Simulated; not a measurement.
# Cr2N4, B3LYP5: a self-consistent calculation at fixed positions

Program: an electronic-structure code (development build), plane waves with its own PAW datasets. The cell is a known structure type with other elements put in, then strained and with its atoms displaced. It was generated, and needn't be a real material.

## Input

Lengths are in Å, energies in eV and positions fractional. Keys for the starting density, mixing and convergence are left out.

```yaml
crystal:
  lattice:
    - [-2.122216, 2.096333, 2.431841]
    - [2.109826, -2.115518, 2.437707]
    - [2.122533, 2.115835, -2.448404]
  atoms:
    - { symbol: Cr, position: [0.253473, 0.253384, 0.99231], spin: 3.0 }
    - { symbol: Cr, position: [0.755005, 0.756652, 0.003085], spin: 3.0 }
    - { symbol: "N", position: [0.130055, 0.578534, 0.720695], spin: 0.0 }
    - { symbol: "N", position: [0.61789, 0.888244, 0.5098], spin: 0.0 }
    - { symbol: "N", position: [0.883355, 0.359012, 0.243872], spin: 0.0 }
    - { symbol: "N", position: [0.368165, 0.106528, 0.474393], spin: 0.0 }
kpoints:
  mp_grid: { grid: [6, 6, 6], shift: [0, 0, 0] }
magnetization:
  spin_polarized: true
scf:
  occupations: { method: fermi_dirac, width: 0.0257 }
hamiltonian:
  pseudopotentials: { kind: paw }
  xc: b3lyp5
basis:
  ecutwfc: 420
```

## Result

- Free energy: -8297.1162 eV per cell, -1382.8527 eV per atom (its zero depends on the PAW datasets)
- Energy extrapolated to zero smearing: -8297.1162 eV per cell
- Valence electrons: 48
- k-points at the start of the run: 112
- Spin: collinear
- Total spin moment of the cell: about 0.0 μB

Electrons near each atom are the smooth valence density's integral over a sphere (radii in Å: Cr 1.40, N 1.02). The spheres may overlap, only waves up to 11 Å⁻¹ are summed, and the values aren't ionic charges. The spin moments are the program's own, from other spheres that don't overlap.

| Atom | Electrons | Spin moment, μB |
|---|---|---|
| Cr 1 | 14.49 | -1.68 |
| Cr 2 | 14.49 | 1.72 |
| N 3 | 5.27 | -0.02 |
| N 4 | 5.29 | 0.00 |
| N 5 | 5.29 | 0.00 |
| N 6 | 5.32 | 0.00 |

Long-wave Fourier components of the smooth valence density, as its integral over the cell times exp(-iG·r), in electrons:

| h k l | d, Å | Re | Im |
|---|---|---|---|
| 1 0 -1 | 3.202 | -0.28 | 0.79 |
| 0 1 -1 | 3.198 | -0.52 | 0.62 |
| 0 1 0 | 3.186 | 0.31 | -0.96 |
| 1 0 0 | 3.173 | 0.14 | -0.45 |
| 0 0 1 | 2.986 | 11.7 | -0.09 |
| 1 -1 0 | 2.985 | 11.7 | 1.66 |
| 1 1 -1 | 2.435 | -5.07 | 1.48 |
| 1 -1 -1 | 2.116 | 15.4 | -0.33 |
| 1 -1 1 | 2.106 | 13.5 | 0.30 |
| 1 1 -2 | 1.895 | -16.0 | 1.25 |
| 0 2 -1 | 1.889 | -16.0 | 0.00 |
| 2 0 -1 | 1.885 | -16.2 | 1.52 |
| 1 1 0 | 1.879 | -16.1 | 0.47 |
| 1 0 -2 | 1.768 | -5.65 | 0.81 |

This state isn't known to be the ground state. A hybrid can settle in a wrong state on a partly filled d or f shell, so these values are doubtful.
